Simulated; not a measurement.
# Ag2Ga2S4, r2SCAN: a self-consistent calculation at fixed positions

Program: an electronic-structure code (development build), plane waves with its own PAW datasets. The cell matches entry 1509348 of the Crystallography Open Database, at 1.017 times its volume per atom.

## Input

Lengths are in Å, energies in eV and positions fractional. Keys for the starting density, mixing and convergence are left out.

```yaml
crystal:
  lattice:
    - [0.0, 5.775561, 0.0]
    - [5.775561, 0.0, 0.0]
    - [2.88778, 2.88778, -5.159085]
  atoms:
    - { symbol: Ag, position: [0.0, 0.0, 0.0] }
    - { symbol: Ag, position: [0.75, 0.25, 0.5] }
    - { symbol: Ga, position: [0.5, 0.5, 0.0] }
    - { symbol: Ga, position: [0.25, 0.75, 0.5] }
    - { symbol: S, position: [0.375, 0.405, 0.75] }
    - { symbol: S, position: [0.595, 0.125, 0.25] }
    - { symbol: S, position: [0.875, 0.845, 0.75] }
    - { symbol: S, position: [0.155, 0.625, 0.25] }
kpoints:
  mp_grid: { grid: [4, 4, 4], shift: [0.0, 0.0, 0.5] }
magnetization:
  spin_polarized: false
scf:
  occupations: { method: gaussian, width: 0.1672 }
  lower_state_search: "off"
hamiltonian:
  pseudopotentials: { kind: paw }
  xc: r2scan
basis:
  ecutwfc: 500
```

## Result

- Free energy: -26416.7034 eV per cell, -3302.0879 eV per atom (its zero depends on the PAW datasets)
- Energy extrapolated to zero smearing: -26416.7034 eV per cell
- Valence electrons: 88
- k-points at the start of the run: 11
- Spin: not polarised

Electrons near each atom are the smooth valence density's integral over a sphere (radii in Å: Ag 1.40, Ga 1.40, S 1.32). The spheres may overlap, only waves up to 11 Å⁻¹ are summed, and the values aren't ionic charges.

| Atom | Electrons |
|---|---|
| Ag 1 | 18.09 |
| Ag 2 | 18.09 |
| Ga 3 | 12.20 |
| Ga 4 | 12.20 |
| S 5 | 5.43 |
| S 6 | 5.43 |
| S 7 | 5.43 |
| S 8 | 5.43 |

Long-wave Fourier components of the smooth valence density, as its integral over the cell times exp(-iG·r), in electrons:

| h k l | d, Å | Re | Im |
|---|---|---|---|
| 0 1 0 | 5.040 | 4.00 | -4.00 |
| 1 0 0 | 5.040 | 4.00 | 4.00 |
| 0 1 1 | 5.040 | 4.00 | 4.00 |
| 1 0 1 | 5.040 | 4.00 | -4.00 |
| 1 1 0 | 3.202 | 45.0 | 11.5 |
| 1 1 2 | 3.202 | 45.0 | -11.5 |
| 1 -1 1 | 3.202 | 45.0 | 11.5 |
| 1 -1 -1 | 3.202 | 45.0 | -11.5 |
| 0 1 2 | 2.955 | 4.35 | -4.35 |
| 0 1 -1 | 2.955 | 4.35 | 4.35 |
| 1 0 2 | 2.955 | 4.35 | 4.35 |
| 1 0 -1 | 2.955 | 4.35 | -4.35 |
| 0 2 1 | 2.888 | 32.9 | 0.00 |
| 2 0 1 | 2.888 | 32.9 | 0.00 |

This state isn't known to be the ground state.
